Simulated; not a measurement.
# C4O4, PBE0: a self-consistent calculation at fixed positions

Program: an electronic-structure code (development build), plane waves with its own PAW datasets. The cell is strained, with displaced atoms. It was generated, and needn't be a real material.

## Input

Lengths are in Å, energies in eV and positions fractional. Keys for the starting density, mixing and convergence are left out.

```yaml
crystal:
  lattice:
    - [5.81917058, 0.00471125, 0.05345524]
    - [0.00471125, 5.78452957, 0.02901741]
    - [0.05345524, 0.02901741, 5.83864236]
  atoms:
    - { symbol: C, position: [0.97107589, 0.96454392, 0.96072967] }
    - { symbol: C, position: [0.55035033, 0.03154946, 0.45605108] }
    - { symbol: C, position: [0.46831759, 0.55199128, 0.05009031] }
    - { symbol: C, position: [0.03056742, 0.44853867, 0.53903477] }
    - { symbol: O, position: [0.06605606, 0.05226609, 0.05657801] }
    - { symbol: O, position: [0.43303881, 0.93005118, 0.56647309] }
    - { symbol: O, position: [0.56436944, 0.42959157, 0.93186246] }
    - { symbol: O, position: [0.92560847, 0.58258169, 0.43308618] }
kpoints:
  mp_grid: { grid: [2, 2, 2], shift: [0, 0, 0] }
magnetization:
  spin_polarized: false
scf:
  occupations: { method: cold, width: 0.0266 }
hamiltonian:
  pseudopotentials: { kind: paw }
  xc: pbe0
basis:
  ecutwfc: 420
```

## Result

The hybrid ran on the mesh above. Its free energy and density were then corrected to a 3×3×3 mesh, by adding the change that a PBE run showed between the two meshes.

- Free energy: -3262.7454 eV per cell, -407.8432 eV per atom (its zero depends on the PAW datasets)
- Valence electrons: 40
- k-points at the start of the run: 8
- Spin: not polarised

Electrons near each atom are the smooth valence density's integral over a sphere (radii in Å: C 1.06, O 0.95). The spheres may overlap, only waves up to 11 Å⁻¹ are summed, and the values aren't ionic charges.

| Atom | Electrons |
|---|---|
| C 1 | 5.90 |
| C 2 | 4.93 |
| C 3 | 4.71 |
| C 4 | 4.52 |
| O 5 | 6.43 |
| O 6 | 6.08 |
| O 7 | 6.01 |
| O 8 | 5.95 |

Long-wave Fourier components of the smooth valence density, as its integral over the cell times exp(-iG·r), in electrons:

| h k l | d, Å | Re | Im |
|---|---|---|---|
| 0 0 1 | 5.838 | 0.10 | 0.07 |
| 1 0 0 | 5.818 | 0.02 | 0.59 |
| 0 1 0 | 5.784 | 0.74 | 1.07 |
| 1 0 1 | 4.159 | 0.52 | -4.75 |
| 0 1 1 | 4.130 | 0.95 | -4.49 |
| 1 1 0 | 4.105 | 0.64 | -4.82 |
| 1 -1 0 | 4.099 | 0.64 | -5.18 |
| 0 1 -1 | 4.088 | -0.41 | -4.92 |
| 1 0 -1 | 4.084 | -0.06 | 3.50 |
| 1 1 1 | 3.390 | 23.6 | 1.16 |
| 1 -1 1 | 3.364 | 22.2 | -1.34 |
| 1 -1 -1 | 3.345 | 22.3 | 0.40 |
| 1 1 -1 | 3.327 | 22.5 | -1.02 |
| 0 0 2 | 2.919 | 18.7 | 0.38 |

This state isn't known to be the ground state.
